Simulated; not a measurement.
# TiBaGeH, B3LYP: a self-consistent calculation at fixed positions

Program: an electronic-structure code (development build), plane waves with its own PAW datasets. The cell is a known structure type with other elements put in, at an estimated volume. It was generated, and needn't be a real material.

## Input

Lengths are in Å, energies in eV and positions fractional. Keys for the starting density, mixing and convergence are left out.

```yaml
crystal:
  lattice:
    - [2.15647692, 3.73512464, 0.0]
    - [-2.15647692, 3.73512464, 0.0]
    - [0.0, 0.0, 5.19303052]
  atoms:
    - { symbol: Ti, position: [0.6667, 0.6666, 0.5506], spin: 1.0 }
    - { symbol: Ba, position: [0.0, 0.0, 0.0] }
    - { symbol: Ge, position: [0.3333, 0.3334, 0.4463] }
    - { symbol: H, position: [0.6667, 0.6666, 0.883] }
kpoints:
  mp_grid: { grid: [5, 5, 4], shift: [0, 0, 0] }
magnetization:
  spin_polarized: true
scf:
  occupations: { method: fermi_dirac }
hamiltonian:
  pseudopotentials: { kind: paw }
  xc: b3lyp
basis:
  ecutwfc: 420
```

## Result

- Free energy: -12791.6983 eV per cell, -3197.9246 eV per atom (its zero depends on the PAW datasets)
- Energy extrapolated to zero smearing: -12791.6974 eV per cell
- Valence electrons: 37
- k-points at the start of the run: 33
- Spin: collinear
- Total spin moment of the cell: about 1.0 μB

Electrons near each atom are the smooth valence density's integral over a sphere (radii in Å: Ti 1.40, Ba 1.40, Ge 1.40, H 0.66). The spheres may overlap, only waves up to 11 Å⁻¹ are summed, and the values aren't ionic charges. The spin moments are the program's own, from other spheres that don't overlap.

| Atom | Electrons | Spin moment, μB |
|---|---|---|
| Ti 1 | 10.97 | 0.55 |
| Ba 2 | 7.41 | 0.01 |
| Ge 3 | 13.21 | -0.05 |
| H 4 | 0.75 | 0.00 |

Long-wave Fourier components of the smooth valence density, as its integral over the cell times exp(-iG·r), in electrons:

| h k l | d, Å | Re | Im |
|---|---|---|---|
| 0 0 1 | 5.193 | -13.7 | -0.34 |
| 0 1 0 | 3.735 | -5.33 | -1.49 |
| 1 1 0 | 3.735 | -5.32 | 1.45 |
| 1 0 0 | 3.735 | -5.32 | -1.45 |
| 0 1 1 | 3.032 | 6.04 | 2.76 |
| 0 1 -1 | 3.032 | 16.6 | 2.36 |
| 1 0 1 | 3.032 | 6.02 | 2.70 |
| 1 0 -1 | 3.032 | 16.6 | 2.38 |
| 1 1 1 | 3.032 | 16.6 | -2.38 |
| 1 1 -1 | 3.032 | 6.02 | -2.70 |
| 0 0 2 | 2.596 | 14.7 | 2.53 |
| 1 2 0 | 2.156 | 14.9 | -0.01 |
| 1 -1 0 | 2.156 | 14.9 | 0.01 |
| 2 1 0 | 2.156 | 15.1 | 0.00 |

This state isn't known to be the ground state.
